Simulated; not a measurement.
# NbO6Ba2Tb, r2SCAN: a self-consistent calculation at fixed positions

Program: an electronic-structure code (development build), plane waves with its own PAW datasets. The cell is strained, with displaced atoms. It was generated, and needn't be a real material.

## Input

Lengths are in Å, energies in eV and positions fractional. Keys for the starting density, mixing and convergence are left out.

```yaml
crystal:
  lattice:
    - [0.014823, 6.179137, -0.014127]
    - [6.157533, 0.014823, -0.001959]
    - [3.087566, 3.106992, -4.391165]
  atoms:
    - { symbol: Nb, position: [0.500808, 0.511151, 0.993246] }
    - { symbol: O, position: [0.286374, 0.234143, 0.002515] }
    - { symbol: O, position: [0.238735, 0.713398, 0.992592] }
    - { symbol: O, position: [0.701035, 0.754573, 0.995881] }
    - { symbol: O, position: [0.757456, 0.29763, 0.997313] }
    - { symbol: Ba, position: [0.750323, 0.239307, 0.499586] }
    - { symbol: Ba, position: [0.257495, 0.745484, 0.498731] }
    - { symbol: O, position: [0.265707, 0.27529, 0.455624] }
    - { symbol: O, position: [0.717572, 0.729904, 0.543103] }
    - { symbol: Tb, position: [0.002009, 0.002928, 0.996514] }
kpoints:
  mp_grid: { grid: [4, 4, 4], shift: [0.5, 0.0, 0.0] }
magnetization:
  spin_polarized: false
scf:
  occupations: { method: gaussian, width: 0.0874 }
  lower_state_search: standard
hamiltonian:
  pseudopotentials: { kind: paw }
  xc: r2scan
basis:
  ecutwfc: 500
```

## Result

- Free energy: -29872.4495 eV per cell, -2987.2450 eV per atom (its zero depends on the PAW datasets)
- Energy extrapolated to zero smearing: -29872.4495 eV per cell
- Valence electrons: 88
- k-points at the start of the run: 32
- Spin: not polarised

Electrons near each atom are the smooth valence density's integral over a sphere (radii in Å: Nb 1.40, O 0.95, Ba 1.40, Tb 1.40). The spheres may overlap, only waves up to 11 Å⁻¹ are summed, and the values aren't ionic charges.

| Atom | Electrons |
|---|---|
| Nb 1 | 11.73 |
| O 2 | 5.67 |
| O 3 | 5.70 |
| O 4 | 5.72 |
| O 5 | 5.68 |
| Ba 6 | 7.31 |
| Ba 7 | 7.31 |
| O 8 | 5.69 |
| O 9 | 5.71 |
| Tb 10 | 16.77 |

Long-wave Fourier components of the smooth valence density, as the integral over the cell of the density times exp(-iG·r), in electrons:

| h k l | d, Å | Re | Im |
|---|---|---|---|
| 1 0 1 | 5.061 | 2.10 | -0.42 |
| 0 1 1 | 5.040 | 1.29 | 0.32 |
| 1 0 0 | 5.040 | 1.29 | -0.37 |
| 0 1 0 | 5.037 | 2.05 | 0.50 |
| 0 0 1 | 4.383 | 23.3 | 1.00 |
| 1 1 1 | 4.372 | 22.5 | -1.08 |
| 1 -1 0 | 4.351 | 22.4 | 1.77 |
| 1 1 2 | 3.101 | 16.5 | -0.36 |
| 1 -1 1 | 3.092 | 16.3 | -0.73 |
| 1 1 0 | 3.090 | 16.5 | -1.94 |
| 2 0 1 | 3.090 | 17.9 | -0.31 |
| 1 -1 -1 | 3.084 | 16.5 | -1.33 |
| 0 2 1 | 3.079 | 17.7 | -0.80 |
| 1 0 2 | 2.646 | 6.14 | -0.01 |

This state isn't known to be the ground state. Spin polarisation was switched off, and a magnetic state may lie much lower.
